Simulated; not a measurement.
# P2Na6, r2SCAN: a self-consistent calculation at fixed positions

Program: an electronic-structure code (development build), plane waves with its own PAW datasets. The cell is a known structure type with other elements put in, at an estimated volume. It was generated, and needn't be a real material.

## Input

Lengths are in Å, energies in eV and positions fractional. Keys for the starting density, mixing and convergence are left out.

```yaml
crystal:
  lattice:
    - [5.052709, 0.0, 0.0]
    - [-2.526354, 4.375777, 0.0]
    - [0.0, 0.0, 8.919699]
  atoms:
    - { symbol: P, position: [0.3333, 0.6667, 0.25] }
    - { symbol: P, position: [0.6666, 0.3333, 0.75] }
    - { symbol: Na, position: [0.0, 0.0, 0.25] }
    - { symbol: Na, position: [0.0, 0.0, 0.75] }
    - { symbol: Na, position: [0.3333, 0.6667, 0.583] }
    - { symbol: Na, position: [0.6666, 0.3333, 0.083] }
    - { symbol: Na, position: [0.3333, 0.6667, 0.917] }
    - { symbol: Na, position: [0.6667, 0.3334, 0.417] }
kpoints:
  mp_grid: { grid: [4, 4, 2], shift: [0.0, 0.0, 0.0] }
magnetization:
  spin_polarized: false
scf:
  occupations: { method: fermi_dirac, width: 0.1149 }
  lower_state_search: "off"
hamiltonian:
  pseudopotentials: { kind: paw }
  xc: r2scan
basis:
  ecutwfc: 500
```

## Result

- Free energy: -10453.6697 eV per cell, -1306.7087 eV per atom (its zero depends on the PAW datasets)
- Energy extrapolated to zero smearing: -10453.6663 eV per cell
- Valence electrons: 64
- k-points at the start of the run: 20
- Spin: not polarised

Electrons near each atom are the smooth valence density's integral over a sphere (radii in Å: P 1.39, Na 1.40). The spheres may overlap, only waves up to 11 Å⁻¹ are summed, and the values aren't ionic charges.

| Atom | Electrons |
|---|---|
| P 1 | 4.29 |
| P 2 | 4.29 |
| Na 3 | 8.30 |
| Na 4 | 8.30 |
| Na 5 | 8.24 |
| Na 6 | 8.24 |
| Na 7 | 8.24 |
| Na 8 | 8.24 |

Long-wave Fourier components of the smooth valence density, as its integral over the cell times exp(-iG·r), in electrons:

| h k l | d, Å | Re | Im |
|---|---|---|---|
| 0 0 2 | 4.460 | -6.93 | 0.00 |
| 0 1 0 | 4.376 | -3.46 | 0.00 |
| 1 0 0 | 4.376 | -3.46 | 0.00 |
| 1 -1 0 | 4.376 | -3.46 | -0.01 |
| 0 1 1 | 3.929 | -7.43 | 0.00 |
| 0 1 -1 | 3.929 | 7.43 | 0.00 |
| 1 0 1 | 3.929 | 7.43 | 0.00 |
| 1 0 -1 | 3.929 | -7.44 | 0.00 |
| 1 -1 1 | 3.929 | -7.43 | 0.00 |
| 1 -1 -1 | 3.929 | 7.43 | 0.00 |
| 0 1 2 | 3.123 | -18.5 | 0.00 |
| 0 1 -2 | 3.123 | -18.5 | 0.00 |
| 1 0 2 | 3.123 | -18.5 | 0.00 |
| 1 0 -2 | 3.123 | -18.5 | 0.00 |

This state isn't known to be the ground state.
